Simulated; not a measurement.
# BaMoP2O8, a composed functional: a self-consistent calculation at fixed positions

Program: an electronic-structure code (development build), plane waves with its own PAW datasets. The cell is strained, with displaced atoms. It was generated, and needn't be a real material.

## Input

Lengths are in Å, energies in eV and positions fractional. Keys for the starting density, mixing and convergence are left out.

```yaml
crystal:
  lattice:
    - [4.209605, 2.696337, -0.005627]
    - [4.204554, -2.688475, 0.008976]
    - [0.663971, 0.022183, -7.928392]
  atoms:
    - { symbol: Ba, position: [0.987879, 0.013243, 0.005044] }
    - { symbol: Mo, position: [0.006034, 0.000587, 0.510461] }
    - { symbol: P, position: [0.651271, 0.628388, 0.714684] }
    - { symbol: P, position: [0.368035, 0.37287, 0.284163] }
    - { symbol: O, position: [0.269125, 0.776354, 0.683307] }
    - { symbol: O, position: [0.242052, 0.704195, 0.315273] }
    - { symbol: O, position: [0.729714, 0.240531, 0.309873] }
    - { symbol: O, position: [0.759255, 0.298661, 0.69028] }
    - { symbol: O, position: [0.775729, 0.772121, 0.557094] }
    - { symbol: O, position: [0.24379, 0.223686, 0.44619] }
    - { symbol: O, position: [0.693523, 0.702156, 0.889171] }
    - { symbol: O, position: [0.31869, 0.299346, 0.122614] }
kpoints:
  mp_grid: { grid: [4, 4, 3], shift: [0.0, 0.5, 0.0] }
magnetization:
  spin_polarized: false
scf:
  occupations: { method: fermi_dirac }
  lower_state_search: "off"
hamiltonian:
  pseudopotentials: { kind: paw }
  xc: { exchange: { rpbe: 0.17, b88: 0.83 }, correlation: pbe }
basis:
  ecutwfc: 420
```

## Result

- Free energy: -17015.1204 eV per cell, -1417.9267 eV per atom (its zero depends on the PAW datasets)
- Energy extrapolated to zero smearing: -17015.0031 eV per cell
- Valence electrons: 82
- k-points at the start of the run: 24
- Spin: not polarised

Electrons near each atom are the smooth valence density's integral over a sphere (radii in Å: Ba 1.40, Mo 1.40, P 1.39, O 0.95). The spheres may overlap, only waves up to 11 Å⁻¹ are summed, and the values aren't ionic charges.

| Atom | Electrons |
|---|---|
| Ba 1 | 7.31 |
| Mo 2 | 13.06 |
| P 3 | 8.69 |
| P 4 | 9.31 |
| O 5 | 5.77 |
| O 6 | 5.91 |
| O 7 | 5.79 |
| O 8 | 5.93 |
| O 9 | 5.86 |
| O 10 | 5.82 |
| O 11 | 5.87 |
| O 12 | 5.99 |

Long-wave Fourier components of the smooth valence density, as its integral over the cell times exp(-iG·r), in electrons:

| h k l | d, Å | Re | Im |
|---|---|---|---|
| 0 0 1 | 7.929 | -17.3 | 0.26 |
| 1 0 0 | 4.534 | 8.71 | 0.34 |
| 0 1 0 | 4.528 | 8.61 | -0.55 |
| 1 1 0 | 4.192 | 16.4 | -0.18 |
| 1 0 1 | 4.022 | -21.0 | 2.93 |
| 0 1 1 | 4.002 | -20.6 | 0.49 |
| 0 0 2 | 3.964 | 4.50 | -1.86 |
| 0 1 -1 | 3.865 | 6.96 | -1.44 |
| 1 0 -1 | 3.854 | 6.09 | 0.14 |
| 1 1 1 | 3.840 | 5.20 | 0.19 |
| 1 1 -1 | 3.585 | -20.8 | 0.27 |
| 1 0 2 | 3.060 | 12.0 | -1.48 |
| 0 1 2 | 3.044 | 13.1 | -0.76 |
| 1 1 2 | 3.008 | -6.00 | -1.29 |

This state isn't known to be the ground state.
